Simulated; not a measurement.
# Te3Ho, PBE: a self-consistent calculation at fixed positions

Program: an electronic-structure code (development build), plane waves with its own PAW datasets. The cell is a known structure type with other elements put in, then strained and with its atoms displaced. It was generated, and needn't be a real material.

## Input

Lengths are in Å, energies in eV and positions fractional. Keys for the starting density, mixing and convergence are left out.

```yaml
crystal:
  lattice:
    - [4.761805, 0.025102, -0.013759]
    - [0.025102, 4.78712, 0.0363]
    - [-0.013759, 0.0363, 4.743853]
  atoms:
    - { symbol: Te, position: [0.973792, 0.462645, 0.409129] }
    - { symbol: Te, position: [0.602304, 0.947283, 0.527566] }
    - { symbol: Te, position: [0.512311, 0.425528, 0.022005] }
    - { symbol: Ho, position: [0.058123, 0.057356, 0.970534] }
kpoints:
  mp_grid: { grid: [4, 4, 4], shift: [0.5, 0.0, 0.5] }
magnetization:
  spin_polarized: false
scf:
  occupations: { method: fermi_dirac }
  lower_state_search: "off"
hamiltonian:
  pseudopotentials: { kind: paw }
  xc: pbe
basis:
  ecutwfc: 420
```

## Result

- Free energy: -32257.8889 eV per cell, -8064.4722 eV per atom (its zero depends on the PAW datasets)
- Energy extrapolated to zero smearing: -32257.5598 eV per cell
- Valence electrons: 69
- k-points at the start of the run: 32
- Spin: not polarised

Electrons near each atom are the smooth valence density's integral over a sphere (radii in Å: Te 1.40, Ho 1.40). The spheres may overlap, only waves up to 11 Å⁻¹ are summed, and the values aren't ionic charges.

| Atom | Electrons |
|---|---|
| Te 1 | 14.16 |
| Te 2 | 14.10 |
| Te 3 | 14.18 |
| Ho 4 | 19.06 |

Long-wave Fourier components of the smooth valence density, as its integral over the cell times exp(-iG·r), in electrons:

| h k l | d, Å | Re | Im |
|---|---|---|---|
| 0 1 0 | 4.787 | 4.45 | -10.7 |
| 1 0 0 | 4.761 | 5.76 | 4.46 |
| 0 0 1 | 4.743 | 6.32 | -3.19 |
| 0 1 1 | 3.395 | 1.54 | -0.20 |
| 1 1 0 | 3.394 | 1.06 | -6.66 |
| 1 0 -1 | 3.370 | 1.89 | -8.81 |
| 1 -1 0 | 3.358 | 7.38 | 3.96 |
| 1 0 1 | 3.351 | 3.63 | -14.7 |
| 0 1 -1 | 3.344 | 4.68 | -21.8 |
| 1 1 1 | 2.769 | 32.0 | -1.31 |
| 1 -1 -1 | 2.760 | 33.6 | -17.3 |
| 1 1 -1 | 2.751 | 32.4 | -8.45 |
| 1 -1 1 | 2.722 | 30.2 | -6.78 |
| 0 2 0 | 2.393 | 25.5 | 6.42 |

This state isn't known to be the ground state.
